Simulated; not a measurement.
# Pt3Cr, PBE: a self-consistent calculation at fixed positions

Program: an electronic-structure code (development build), plane waves with its own PAW datasets. The cell is a crystal's, with a point defect. It was generated, and needn't be a real material.

## Input

Lengths are in Å, energies in eV and positions fractional. Keys for the starting density, mixing and convergence are left out.

```yaml
crystal:
  lattice:
    - [3.823656, 0.038228, -0.025276]
    - [0.038228, 3.852926, -0.008878]
    - [-0.025276, -0.008878, 3.791322]
  atoms:
    - { symbol: Pt, position: [0.957276, 0.463693, 0.457796] }
    - { symbol: Pt, position: [0.412752, 0.006452, 0.601608] }
    - { symbol: Cr, position: [0.466587, 0.527515, 0.026486] }
    - { symbol: Pt, position: [0.074706, 0.00439, 0.070858] }
kpoints:
  mp_grid: { grid: [5, 5, 5], shift: [0.5, 0.0, 0.5] }
magnetization:
  spin_polarized: false
scf:
  occupations: { method: fermi_dirac, width: 0.0187 }
  lower_state_search: "off"
hamiltonian:
  pseudopotentials: { kind: paw }
  xc: pbe
basis:
  ecutwfc: 420
```

## Result

- Free energy: -40943.0041 eV per cell, -10235.7510 eV per atom (its zero depends on the PAW datasets)
- Energy extrapolated to zero smearing: -40943.0004 eV per cell
- Valence electrons: 68
- k-points at the start of the run: 63
- Spin: not polarised

Electrons near each atom are the smooth valence density's integral over a sphere (radii in Å: Pt 1.40, Cr 1.40). The spheres may overlap, only waves up to 11 Å⁻¹ are summed, and the values aren't ionic charges.

| Atom | Electrons |
|---|---|
| Pt 1 | 17.45 |
| Pt 2 | 17.71 |
| Cr 3 | 13.89 |
| Pt 4 | 17.89 |

Long-wave Fourier components of the smooth valence density, as the integral over the cell of the density times exp(-iG·r), in electrons:

| h k l | d, Å | Re | Im |
|---|---|---|---|
| 0 1 0 | 3.852 | 2.74 | -1.98 |
| 1 0 0 | 3.823 | 2.52 | -11.5 |
| 0 0 1 | 3.791 | -0.64 | -3.03 |
| 1 1 0 | 2.741 | 0.13 | -13.9 |
| 1 0 -1 | 2.710 | -4.45 | 5.58 |
| 0 1 -1 | 2.708 | 1.92 | -1.88 |
| 0 1 1 | 2.696 | 1.47 | 9.24 |
| 1 -1 0 | 2.687 | -0.98 | -6.68 |
| 1 0 1 | 2.674 | -1.46 | -13.8 |
| 1 1 -1 | 2.235 | 25.3 | 9.76 |
| 1 1 1 | 2.208 | 24.4 | -2.78 |
| 1 -1 -1 | 2.199 | 23.3 | 9.12 |
| 1 -1 1 | 2.186 | 26.0 | -2.29 |
| 0 2 0 | 1.926 | 23.1 | -0.33 |

This state isn't known to be the ground state. Spin polarisation was switched off, and a magnetic state may lie much lower.
